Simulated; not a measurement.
# BaF6Cr, r2SCAN: a self-consistent calculation at fixed positions

Program: an electronic-structure code (development build), plane waves with its own PAW datasets. The cell matches entry 1525278 of the Crystallography Open Database, at 1.013 times its volume per atom.

## Input

Lengths are in Å, energies in eV and positions fractional. Keys for the starting density, mixing and convergence are left out.

```yaml
crystal:
  lattice:
    - [3.6796965, 2.12447237, 2.38919158]
    - [-3.6796965, 2.12447237, 2.38919158]
    - [0.0, -4.24894474, 2.38919158]
  atoms:
    - { symbol: Ba, position: [0.5, 0.5, 0.5] }
    - { symbol: F, position: [0.26, 0.897, 0.26] }
    - { symbol: F, position: [0.26, 0.26, 0.897] }
    - { symbol: F, position: [0.897, 0.26, 0.26] }
    - { symbol: F, position: [0.74, 0.103, 0.74] }
    - { symbol: F, position: [0.103, 0.74, 0.74] }
    - { symbol: F, position: [0.74, 0.74, 0.103] }
    - { symbol: Cr, position: [0.0, 0.0, 0.0] }
kpoints:
  mp_grid: { grid: [4, 4, 4], shift: [0.0, 0.0, 0.0] }
magnetization:
  spin_polarized: true
scf:
  occupations: { method: fermi_dirac }
hamiltonian:
  pseudopotentials: { kind: paw }
  xc: r2scan
basis:
  ecutwfc: 500
```

## Result

- Free energy: -14215.2327 eV per cell, -1776.9041 eV per atom (its zero depends on the PAW datasets)
- Energy extrapolated to zero smearing: -14215.2200 eV per cell
- Valence electrons: 66
- k-points at the start of the run: 36 (the crystal's symmetry wasn't imposed)
- Spin: collinear
- Total spin moment of the cell: about 2.0 μB

Electrons near each atom are the smooth valence density's integral over a sphere (radii in Å: Ba 1.40, F 0.96, Cr 1.40). The spheres may overlap, only waves up to 11 Å⁻¹ are summed, and the values aren't ionic charges. The spin moments are the program's own, from other spheres that don't overlap.

| Atom | Electrons | Spin moment, μB |
|---|---|---|
| Ba 1 | 7.29 | 0.00 |
| F 2 | 6.74 | 0.00 |
| F 3 | 6.74 | 0.00 |
| F 4 | 6.75 | 0.02 |
| F 5 | 6.74 | 0.00 |
| F 6 | 6.75 | 0.02 |
| F 7 | 6.74 | 0.00 |
| Cr 8 | 15.06 | 1.63 |

Long-wave Fourier components of the smooth valence density, as its integral over the cell times exp(-iG·r), in electrons:

| h k l | d, Å | Re | Im |
|---|---|---|---|
| 0 1 0 | 4.763 | 13.8 | 0.00 |
| 1 0 0 | 4.763 | 13.9 | 0.00 |
| 0 0 1 | 4.763 | 13.8 | 0.00 |
| 1 -1 0 | 3.680 | 11.1 | 0.00 |
| 0 1 -1 | 3.680 | 11.1 | 0.00 |
| 1 0 -1 | 3.680 | 11.1 | 0.00 |
| 0 1 1 | 3.124 | 14.2 | 0.00 |
| 1 0 1 | 3.124 | 14.2 | 0.00 |
| 1 1 0 | 3.124 | 14.2 | 0.00 |
| 1 -1 1 | 2.912 | 15.1 | 0.00 |
| 1 -1 -1 | 2.912 | 15.1 | 0.00 |
| 1 1 -1 | 2.912 | 15.1 | 0.00 |
| 1 1 1 | 2.389 | -19.0 | 0.00 |
| 0 2 0 | 2.381 | -6.47 | 0.00 |

This state isn't known to be the ground state.
